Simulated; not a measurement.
# LaSn3, PBE0: a self-consistent calculation at fixed positions

Program: an electronic-structure code (development build), plane waves with its own PAW datasets. The cell is a known structure type with other elements put in, at an estimated volume. It was generated, and needn't be a real material.

## Input

Lengths are in Å, energies in eV and positions fractional. Keys for the starting density, mixing and convergence are left out.

```yaml
crystal:
  lattice:
    - [4.751253, 0.0, 0.0]
    - [0.0, 4.751253, 0.0]
    - [0.0, 0.0, 4.751253]
  atoms:
    - { symbol: La, position: [0.0, 0.0, 0.0] }
    - { symbol: Sn, position: [0.0, 0.5, 0.5] }
    - { symbol: Sn, position: [0.5, 0.0, 0.5] }
    - { symbol: Sn, position: [0.5, 0.5, 0.0] }
kpoints:
  mp_grid: { grid: [2, 2, 2], shift: [0, 0, 0] }
magnetization:
  spin_polarized: false
scf:
  occupations: { method: fermi_dirac, width: 0.0565 }
hamiltonian:
  pseudopotentials: { kind: paw }
  xc: pbe0
basis:
  ecutwfc: 420
```

## Result

The hybrid ran on the mesh above. Its free energy and density were then corrected to a 4×4×4 mesh, by adding the change that a PBE run showed between the two meshes.

- Free energy: -24338.5291 eV per cell, -6084.6323 eV per atom (its zero depends on the PAW datasets)
- Valence electrons: 53
- k-points at the start of the run: 4
- Spin: not polarised

Electrons near each atom are the smooth valence density's integral over a sphere (radii in Å: La 1.40, Sn 1.40). The spheres may overlap, only waves up to 11 Å⁻¹ are summed, and the values aren't ionic charges.

| Atom | Electrons |
|---|---|
| La 1 | 8.20 |
| Sn 2 | 12.21 |
| Sn 3 | 12.21 |
| Sn 4 | 12.21 |

Long-wave Fourier components of the smooth valence density, as its integral over the cell times exp(-iG·r), in electrons:

| h k l | d, Å | Re | Im |
|---|---|---|---|
| 0 0 1 | 4.751 | -3.94 | 0.00 |
| 0 1 0 | 4.751 | -3.94 | 0.00 |
| 1 0 0 | 4.751 | -3.94 | 0.00 |
| 0 1 1 | 3.360 | -4.30 | 0.00 |
| 0 1 -1 | 3.360 | -4.30 | 0.00 |
| 1 0 1 | 3.360 | -4.30 | 0.00 |
| 1 0 -1 | 3.360 | -4.30 | 0.00 |
| 1 1 0 | 3.360 | -4.30 | 0.00 |
| 1 -1 0 | 3.360 | -4.30 | 0.00 |
| 1 1 1 | 2.743 | 25.7 | 0.00 |
| 1 1 -1 | 2.743 | 25.7 | 0.00 |
| 1 -1 1 | 2.743 | 25.7 | 0.00 |
| 1 -1 -1 | 2.743 | 25.7 | 0.00 |
| 0 0 2 | 2.376 | 21.7 | 0.00 |

This state isn't known to be the ground state.
